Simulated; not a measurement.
# Cl4K2Ga6, a composed functional: a self-consistent calculation at fixed positions

Program: an electronic-structure code (development build), plane waves with its own PAW datasets. The cell is a known structure type with other elements put in, then strained and with its atoms displaced. It was generated, and needn't be a real material.

## Input

Lengths are in Å, energies in eV and positions fractional. Keys for the starting density, mixing and convergence are left out.

```yaml
crystal:
  lattice:
    - [3.488871, 6.015814, -0.005629]
    - [-3.52327, 6.035674, -0.021065]
    - [-3.495895, 2.002624, 7.15788]
  atoms:
    - { symbol: Cl, position: [3.9e-05, 0.499238, 0.007724] }
    - { symbol: Cl, position: [0.500255, 0.001311, 0.00202] }
    - { symbol: Cl, position: [0.49883, 0.495506, 0.998127] }
    - { symbol: Cl, position: [0.000369, 0.001611, 0.997116] }
    - { symbol: K, position: [0.17354, 0.666905, 0.505788] }
    - { symbol: K, position: [0.824483, 0.34225, 0.493228] }
    - { symbol: Ga, position: [0.121706, 0.749836, 0.854014] }
    - { symbol: Ga, position: [0.120947, 0.279277, 0.85003] }
    - { symbol: Ga, position: [0.606469, 0.269743, 0.850051] }
    - { symbol: Ga, position: [0.870855, 0.256236, 0.14071] }
    - { symbol: Ga, position: [0.397386, 0.724801, 0.149315] }
    - { symbol: Ga, position: [0.879738, 0.724607, 0.15063] }
kpoints:
  mp_grid: { grid: [3, 4, 3], shift: [0.0, 0.0, 0.5] }
magnetization:
  spin_polarized: false
scf:
  occupations: { method: fermi_dirac }
  lower_state_search: "off"
hamiltonian:
  pseudopotentials: { kind: paw }
  xc: { exchange: rpw86, correlation: pbe }
total_charge: -2
basis:
  ecutwfc: 420
```

## Result

- Free energy: -30348.3278 eV per cell, -2529.0273 eV per atom (its zero depends on the PAW datasets)
- Energy extrapolated to zero smearing: -30348.2335 eV per cell
- Valence electrons: 126
- k-points at the start of the run: 19
- Spin: not polarised

Electrons near each atom are the smooth valence density's integral over a sphere (radii in Å: Cl 1.28, K 1.40, Ga 1.40). The spheres may overlap, only waves up to 11 Å⁻¹ are summed, and the values aren't ionic charges.

| Atom | Electrons |
|---|---|
| Cl 1 | 6.66 |
| Cl 2 | 6.60 |
| Cl 3 | 6.63 |
| Cl 4 | 6.69 |
| K 5 | 7.95 |
| K 6 | 7.95 |
| Ga 7 | 12.45 |
| Ga 8 | 12.37 |
| Ga 9 | 12.44 |
| Ga 10 | 12.50 |
| Ga 11 | 12.38 |
| Ga 12 | 12.44 |

Long-wave Fourier components of the smooth valence density, as its integral over the cell times exp(-iG·r), in electrons:

| h k l | d, Å | Re | Im |
|---|---|---|---|
| 0 0 1 | 7.170 | 51.8 | 0.01 |
| 0 1 1 | 5.838 | 21.7 | -0.10 |
| 1 0 0 | 5.823 | 21.7 | 0.56 |
| 1 1 0 | 5.809 | 21.9 | 0.42 |
| 0 1 0 | 5.304 | -15.1 | -0.07 |
| 1 0 -1 | 5.267 | -12.1 | 0.07 |
| 1 1 1 | 5.247 | -13.8 | 0.70 |
| 1 0 1 | 4.021 | 16.0 | 0.70 |
| 1 1 -1 | 4.021 | 15.4 | -0.08 |
| 0 1 2 | 4.015 | 15.3 | 0.08 |
| 0 0 2 | 3.585 | 11.0 | -0.36 |
| 0 1 -1 | 3.521 | -13.6 | -1.22 |
| 1 -1 -1 | 3.506 | -8.06 | 0.28 |
| 1 0 -2 | 3.503 | -12.0 | 0.05 |

This state isn't known to be the ground state.
